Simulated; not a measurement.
# Pd2PrSn2O2Na5SNi, r2SCAN +U: a self-consistent calculation at fixed positions

Program: an electronic-structure code (development build), plane waves with its own PAW datasets. The cell is a stack of two films. It was generated, and needn't be a real material.

## Input

Lengths are in Å, energies in eV and positions fractional. Keys for the starting density, mixing and convergence are left out.

```yaml
crystal:
  lattice:
    - [4.369893, 0.002655, -0.084358]
    - [-0.002655, -4.391352, -0.103878]
    - [-0.260024, 0.320193, 13.571929]
  atoms:
    - { symbol: Pd, position: [0.324088, 0.089577, 0.042233] }
    - { symbol: Pd, position: [0.835925, 0.616463, 0.047212] }
    - { symbol: Pr, position: [0.328051, 0.605734, 0.22891] }
    - { symbol: Sn, position: [0.845394, 0.121281, 0.327631] }
    - { symbol: Sn, position: [0.822322, 0.103169, 0.153395] }
    - { symbol: O, position: [0.772902, 0.091091, 0.731023] }
    - { symbol: O, position: [0.778184, 0.085788, 0.470929] }
    - { symbol: Na, position: [0.25978, 0.097068, 0.755853] }
    - { symbol: Na, position: [0.803775, 0.591843, 0.758798] }
    - { symbol: Na, position: [0.28131, 0.078244, 0.445906] }
    - { symbol: Na, position: [0.779026, 0.59524, 0.439683] }
    - { symbol: S, position: [0.275665, 0.572553, 0.90155] }
    - { symbol: Na, position: [0.779763, 0.088195, 0.899147] }
    - { symbol: Ni, position: [0.7736, 0.0781, 0.599722] }
kpoints:
  mp_grid: { grid: [4, 4, 2], shift: [0.0, 0.0, 0.0] }
magnetization:
  spin_polarized: false
scf:
  occupations: { method: fermi_dirac }
hamiltonian:
  pseudopotentials: { kind: paw }
  xc: r2scan
  hubbard:
    projectors: all-electron-ortho-atomic
    sites:
      - { species: Ni, l: d, u_eff: 6.8 }
      - { species: Pr, l: f, u_eff: 5.51 }
basis:
  ecutwfc: 500
```

## Result

- Free energy: -48326.2074 eV per cell, -3451.8720 eV per atom (its zero depends on the PAW datasets)
- Energy extrapolated to zero smearing: -48326.1234 eV per cell
- Valence electrons: 158
- k-points at the start of the run: 20
- Spin: not polarised

Electrons near each atom are the smooth valence density's integral over a sphere (radii in Å: Pd 1.40, Pr 1.40, Sn 1.40, O 0.95, Na 1.40, S 1.32, Ni 1.38). The spheres may overlap, only waves up to 11 Å⁻¹ are summed, and the values aren't ionic charges.

| Atom | Electrons |
|---|---|
| Pd 1 | 17.26 |
| Pd 2 | 17.29 |
| Pr 3 | 10.38 |
| Sn 4 | 12.83 |
| Sn 5 | 12.71 |
| O 6 | 5.75 |
| O 7 | 5.86 |
| Na 8 | 8.51 |
| Na 9 | 8.49 |
| Na 10 | 8.66 |
| Na 11 | 8.63 |
| S 12 | 5.23 |
| Na 13 | 8.41 |
| Ni 14 | 18.33 |

Eigenvalues of the Hubbard occupation matrices (for one spin):

- Pr 3 4f: 0.01 0.01 0.01 0.01 0.01 0.01 0.99
- Ni 14 3d: 0.47 0.98 0.98 0.99 0.99

Long-wave Fourier components of the smooth valence density, as its integral over the cell times exp(-iG·r), in electrons:

| h k l | d, Å | Re | Im |
|---|---|---|---|
| 0 0 1 | 13.553 | 12.1 | -9.90 |
| 0 0 2 | 6.777 | 11.3 | -11.9 |
| 0 0 3 | 4.518 | 5.72 | -25.6 |
| 0 1 0 | 4.388 | 36.9 | -21.3 |
| 1 0 0 | 4.367 | 14.3 | 39.3 |
| 0 1 -1 | 4.233 | -15.6 | 2.81 |
| 1 0 -1 | 4.205 | 4.43 | -14.4 |
| 0 1 1 | 4.118 | -9.73 | 15.0 |
| 1 0 1 | 4.111 | -8.22 | -16.7 |
| 0 1 -2 | 3.765 | 8.29 | 10.5 |
| 1 0 -2 | 3.737 | -11.5 | 3.44 |
| 1 0 2 | 3.608 | 7.58 | 2.85 |
| 0 1 2 | 3.606 | 3.45 | -8.68 |
| 0 0 4 | 3.388 | 9.98 | -8.41 |

This state isn't known to be the ground state.
